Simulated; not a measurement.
# Tl2Ti2P2S10, a composed functional: a self-consistent calculation at fixed positions

Program: an electronic-structure code (development build), plane waves with its own PAW datasets. The cell is a slab in vacuum. It was generated, and needn't be a real material.

## Input

Lengths are in Å, energies in eV and positions fractional. Keys for the starting density, mixing and convergence are left out.

```yaml
crystal:
  lattice:
    - [6.120638, 0.0, 0.0]
    - [1.186347, 8.783832, 0.0]
    - [0.0, 0.0, 23.31431082]
  atoms:
    - { symbol: Tl, position: [0.748209, 0.453821, 0.47931065] }
    - { symbol: Tl, position: [0.313651, 0.289421, 0.57532351] }
    - { symbol: Ti, position: [0.533351, 0.919543, 0.45395448] }
    - { symbol: Ti, position: [0.56671, 0.808733, 0.59053884] }
    - { symbol: P, position: [0.295089, 0.219813, 0.4054285] }
    - { symbol: P, position: [0.800387, 0.493316, 0.63541706] }
    - { symbol: S, position: [0.588228, 0.142203, 0.39277626] }
    - { symbol: S, position: [0.404423, 0.851989, 0.36458294] }
    - { symbol: S, position: [0.72079, 0.997502, 0.53917842] }
    - { symbol: S, position: [0.358942, 0.736002, 0.50801535] }
    - { symbol: S, position: [0.185413, 0.087676, 0.47499576] }
    - { symbol: S, position: [0.877538, 0.617765, 0.58358606] }
    - { symbol: S, position: [0.875962, 0.760051, 0.42385772] }
    - { symbol: S, position: [0.230079, 0.962199, 0.6209253] }
    - { symbol: S, position: [0.232325, 0.442827, 0.43621346] }
    - { symbol: S, position: [0.859607, 0.277144, 0.60789427] }
kpoints:
  mp_grid: { grid: [3, 2, 1], shift: [0.0, 0.0, 0.0] }
magnetization:
  spin_polarized: false
scf:
  occupations: { method: fermi_dirac, width: 0.0118 }
  lower_state_search: "off"
hamiltonian:
  pseudopotentials: { kind: paw }
  xc: { exchange: r2scan, correlation: pbe }
efield:
  axis: 3
  dipole_correction: true
basis:
  ecutwfc: 500
```

## Result

- Free energy: -38500.8398 eV per cell, -2406.3025 eV per atom (its zero depends on the PAW datasets)
- Energy extrapolated to zero smearing: -38500.8395 eV per cell
- Valence electrons: 120
- k-points at the start of the run: 4
- Spin: not polarised

Electrons near each atom are the smooth valence density's integral over a sphere (radii in Å: Tl 1.40, Ti 1.40, P 1.39, S 1.32). The spheres may overlap, only waves up to 11 Å⁻¹ are summed, and the values aren't ionic charges.

| Atom | Electrons |
|---|---|
| Tl 1 | 11.12 |
| Tl 2 | 11.13 |
| Ti 3 | 10.97 |
| Ti 4 | 10.80 |
| P 5 | 5.29 |
| P 6 | 5.47 |
| S 7 | 5.64 |
| S 8 | 5.06 |
| S 9 | 5.30 |
| S 10 | 5.26 |
| S 11 | 5.34 |
| S 12 | 5.91 |
| S 13 | 5.00 |
| S 14 | 5.13 |
| S 15 | 5.29 |
| S 16 | 5.42 |

Long-wave Fourier components of the smooth valence density, as its integral over the cell times exp(-iG·r), in electrons:

| h k l | d, Å | Re | Im |
|---|---|---|---|
| 0 0 1 | 23.314 | -104 | 6.49 |
| 0 0 2 | 11.657 | 62.8 | -8.99 |
| 0 1 0 | 8.784 | 7.98 | 2.38 |
| 0 1 1 | 8.220 | -5.14 | -7.00 |
| 0 1 -1 | 8.220 | -7.20 | 3.12 |
| 0 0 3 | 7.771 | -17.7 | 5.86 |
| 0 1 2 | 7.015 | 0.69 | 7.79 |
| 0 1 -2 | 7.015 | 2.84 | -5.54 |
| 1 0 0 | 6.066 | -22.5 | 4.20 |
| 1 0 1 | 5.870 | 16.2 | 0.49 |
| 1 0 -1 | 5.870 | 23.2 | -8.88 |
| 0 0 4 | 5.829 | -13.7 | 1.62 |
| 0 1 3 | 5.820 | 3.15 | -5.00 |
| 0 1 -3 | 5.820 | 2.56 | 3.38 |

This state isn't known to be the ground state.
